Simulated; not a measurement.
# BaAg2S2, PBE: a self-consistent calculation at fixed positions

Program: an electronic-structure code (development build), plane waves with its own PAW datasets. The cell is strained, with displaced atoms. It was generated, and needn't be a real material.

## Input

Lengths are in Å, energies in eV and positions fractional. Keys for the starting density, mixing and convergence are left out.

```yaml
crystal:
  lattice:
    - [4.42892, 0.001177, -0.004193]
    - [-2.213441, 3.826524, 0.002975]
    - [-0.006877, 0.001665, 7.27387]
  atoms:
    - { symbol: Ba, position: [0.986844, 0.983817, 0.006189] }
    - { symbol: Ag, position: [0.349226, 0.61355, 0.63237] }
    - { symbol: Ag, position: [0.652567, 0.314829, 0.380431] }
    - { symbol: S, position: [0.344264, 0.693237, 0.241571] }
    - { symbol: S, position: [0.593366, 0.370524, 0.765786] }
kpoints:
  mp_grid: { grid: [5, 5, 3], shift: [0.0, 0.5, 0.5] }
magnetization:
  spin_polarized: false
scf:
  occupations: { method: fermi_dirac }
  lower_state_search: "off"
hamiltonian:
  pseudopotentials: { kind: paw }
  xc: pbe
basis:
  ecutwfc: 420
```

## Result

- Free energy: -22938.2407 eV per cell, -4587.6481 eV per atom (its zero depends on the PAW datasets)
- Energy extrapolated to zero smearing: -22938.2406 eV per cell
- Valence electrons: 60
- k-points at the start of the run: 38
- Spin: not polarised

Electrons near each atom are the smooth valence density's integral over a sphere (radii in Å: Ba 1.40, Ag 1.40, S 1.32). The spheres may overlap, only waves up to 11 Å⁻¹ are summed, and the values aren't ionic charges.

| Atom | Electrons |
|---|---|
| Ba 1 | 7.43 |
| Ag 2 | 18.21 |
| Ag 3 | 17.93 |
| S 4 | 5.30 |
| S 5 | 5.58 |

Long-wave Fourier components of the smooth valence density, as the integral over the cell of the density times exp(-iG·r), in electrons:

| h k l | d, Å | Re | Im |
|---|---|---|---|
| 0 0 1 | 7.274 | -15.8 | 0.66 |
| 1 0 0 | 3.834 | -17.1 | -0.49 |
| 1 -1 0 | 3.833 | -5.46 | 1.33 |
| 0 1 0 | 3.827 | -15.7 | -2.60 |
| 0 0 2 | 3.637 | -2.69 | 0.02 |
| 1 0 -1 | 3.394 | 3.48 | 1.20 |
| 1 -1 -1 | 3.393 | 22.5 | -7.19 |
| 1 0 1 | 3.390 | 26.4 | -1.94 |
| 1 -1 1 | 3.388 | -2.07 | 5.35 |
| 0 1 1 | 3.388 | 4.94 | -1.62 |
| 0 1 -1 | 3.386 | 24.6 | 8.74 |
| 1 -1 -2 | 2.641 | -18.5 | 3.52 |
| 1 0 -2 | 2.641 | 24.5 | 2.66 |
| 0 1 2 | 2.637 | 23.7 | 2.02 |

This state isn't known to be the ground state.
